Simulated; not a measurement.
# Gd2Nd, PBE: a self-consistent calculation at fixed positions

Program: an electronic-structure code (development build), plane waves with its own PAW datasets. The cell matches entry 1539625 of the Crystallography Open Database, at 0.994 times its volume per atom.

## Input

Lengths are in Å, energies in eV and positions fractional. Keys for the starting density, mixing and convergence are left out.

```yaml
crystal:
  lattice:
    - [4.23772995, 0.0, 0.0]
    - [-2.11886497, 3.6699819, 0.0]
    - [0.0, 0.0, 4.23772995]
  atoms:
    - { symbol: Gd, position: [0.3333, 0.6667, 0.5], spin: 7.0 }
    - { symbol: Gd, position: [0.6666, 0.3333, 0.5], spin: -7.0 }
    - { symbol: Nd, position: [0.0, 0.0, 0.0], spin: 3.0 }
kpoints:
  mp_grid: { grid: [5, 5, 4], shift: [0.0, 0.0, 0.0] }
magnetization:
  spin_polarized: true
scf:
  occupations: { method: fermi_dirac }
hamiltonian:
  pseudopotentials: { kind: paw }
  xc: pbe
basis:
  ecutwfc: 420
```

## Result

- Free energy: -25990.8921 eV per cell, -8663.6307 eV per atom (its zero depends on the PAW datasets)
- Energy extrapolated to zero smearing: -25990.7634 eV per cell
- Valence electrons: 50
- k-points at the start of the run: 51 (the crystal's symmetry wasn't imposed)
- Spin: collinear
- Total spin moment of the cell: about 3.7 μB

Electrons near each atom are the smooth valence density's integral over a sphere (radii in Å: Gd 1.40, Nd 1.40). The spheres may overlap, only waves up to 11 Å⁻¹ are summed, and the values aren't ionic charges. The spin moments are the program's own, from other spheres that don't overlap.

| Atom | Electrons | Spin moment, μB |
|---|---|---|
| Gd 1 | 16.77 | 6.66 |
| Gd 2 | 16.78 | -6.63 |
| Nd 3 | 11.83 | 3.31 |

Long-wave Fourier components of the smooth valence density, as its integral over the cell times exp(-iG·r), in electrons:

| h k l | d, Å | Re | Im |
|---|---|---|---|
| 0 0 1 | 4.238 | -17.5 | 0.00 |
| 0 1 0 | 3.670 | -4.06 | -0.01 |
| 1 0 0 | 3.670 | -4.07 | 0.01 |
| 1 -1 0 | 3.670 | -4.06 | -0.02 |
| 0 1 1 | 2.774 | 15.7 | -0.01 |
| 0 1 -1 | 2.774 | 15.7 | -0.01 |
| 1 0 1 | 2.774 | 15.7 | 0.02 |
| 1 0 -1 | 2.774 | 15.7 | 0.01 |
| 1 -1 1 | 2.774 | 15.7 | -0.01 |
| 1 -1 -1 | 2.774 | 15.7 | -0.01 |
| 1 1 0 | 2.119 | 17.6 | 0.01 |
| 1 -2 0 | 2.119 | 17.6 | 0.00 |
| 0 0 2 | 2.119 | 17.9 | 0.00 |
| 2 -1 0 | 2.119 | 17.6 | 0.01 |

This state isn't known to be the ground state. An open f shell has many self-consistent states, and a run often ends in a higher one.
